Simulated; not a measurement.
# PbGeLi2S4, a composed functional: a self-consistent calculation at fixed positions

Program: an electronic-structure code (development build), plane waves with its own PAW datasets. The cell is a crystal's, with a point defect. It was generated, and needn't be a real material.

## Input

Lengths are in Å, energies in eV and positions fractional. Keys for the starting density, mixing and convergence are left out.

```yaml
crystal:
  lattice:
    - [-3.216856, 3.279154, 3.879162]
    - [3.269027, -3.28189, 3.925311]
    - [3.188762, 3.253797, -3.881462]
  atoms:
    - { symbol: Pb, position: [0.999104, 0.978547, 0.007399] }
    - { symbol: Ge, position: [0.49805, 0.503737, 0.99753] }
    - { symbol: Li, position: [0.466704, 0.464168, 0.613809] }
    - { symbol: S, position: [0.543507, 0.138488, 0.016949] }
    - { symbol: S, position: [0.882662, 0.871958, 0.410089] }
    - { symbol: S, position: [0.125201, 0.539315, 0.995499] }
    - { symbol: S, position: [0.780012, 0.256193, 0.548417] }
    - { symbol: Li, position: [0.260595, 0.765166, 0.510654] }
kpoints:
  mp_grid: { grid: [2, 2, 2], shift: [0, 0, 0] }
magnetization:
  spin_polarized: false
scf:
  occupations: { method: fermi_dirac, width: 0.0136 }
hamiltonian:
  pseudopotentials: { kind: paw }
  xc:
    exchange: pbe
    correlation: pbe
    exx: { coeff: 0.485, omega: 0.141 }
basis:
  ecutwfc: 420
```

## Result

The hybrid ran on the mesh above. Its free energy and density were then corrected to a 4×4×4 mesh, by adding the change that a PBE run showed between the two meshes.

- Free energy: -20231.9581 eV per cell, -2528.9948 eV per atom (its zero depends on the PAW datasets)
- Valence electrons: 58
- k-points at the start of the run: 8
- Spin: not polarised

Electrons near each atom are the smooth valence density's integral over a sphere (radii in Å: Pb 1.40, Ge 1.40, Li 1.40, S 1.32). The spheres may overlap, only waves up to 11 Å⁻¹ are summed, and the values aren't ionic charges.

| Atom | Electrons |
|---|---|
| Pb 1 | 11.78 |
| Ge 2 | 13.10 |
| Li 3 | 2.98 |
| S 4 | 5.34 |
| S 5 | 5.37 |
| S 6 | 5.46 |
| S 7 | 5.25 |
| Li 8 | 2.77 |

Long-wave Fourier components of the smooth valence density, as its integral over the cell times exp(-iG·r), in electrons:

| h k l | d, Å | Re | Im |
|---|---|---|---|
| 0 1 -1 | 5.011 | -6.62 | 3.31 |
| 0 1 0 | 5.008 | -1.82 | -0.05 |
| 1 0 0 | 5.008 | -0.66 | 2.68 |
| 1 0 -1 | 4.942 | -5.17 | -2.75 |
| 1 -1 0 | 4.612 | 14.7 | -1.20 |
| 0 0 1 | 4.573 | 18.8 | 0.11 |
| 1 1 -1 | 3.902 | 7.74 | 2.77 |
| 1 -1 1 | 3.266 | 13.3 | -2.00 |
| 1 -1 -1 | 3.229 | 14.1 | 0.41 |
| 0 2 -1 | 2.994 | 21.0 | -6.19 |
| 1 1 0 | 2.982 | 20.5 | 8.00 |
| 2 0 -1 | 2.964 | 21.0 | -7.11 |
| 1 1 -2 | 2.955 | 19.7 | 8.85 |
| 1 -2 1 | 2.745 | -1.09 | -6.40 |

This state isn't known to be the ground state.
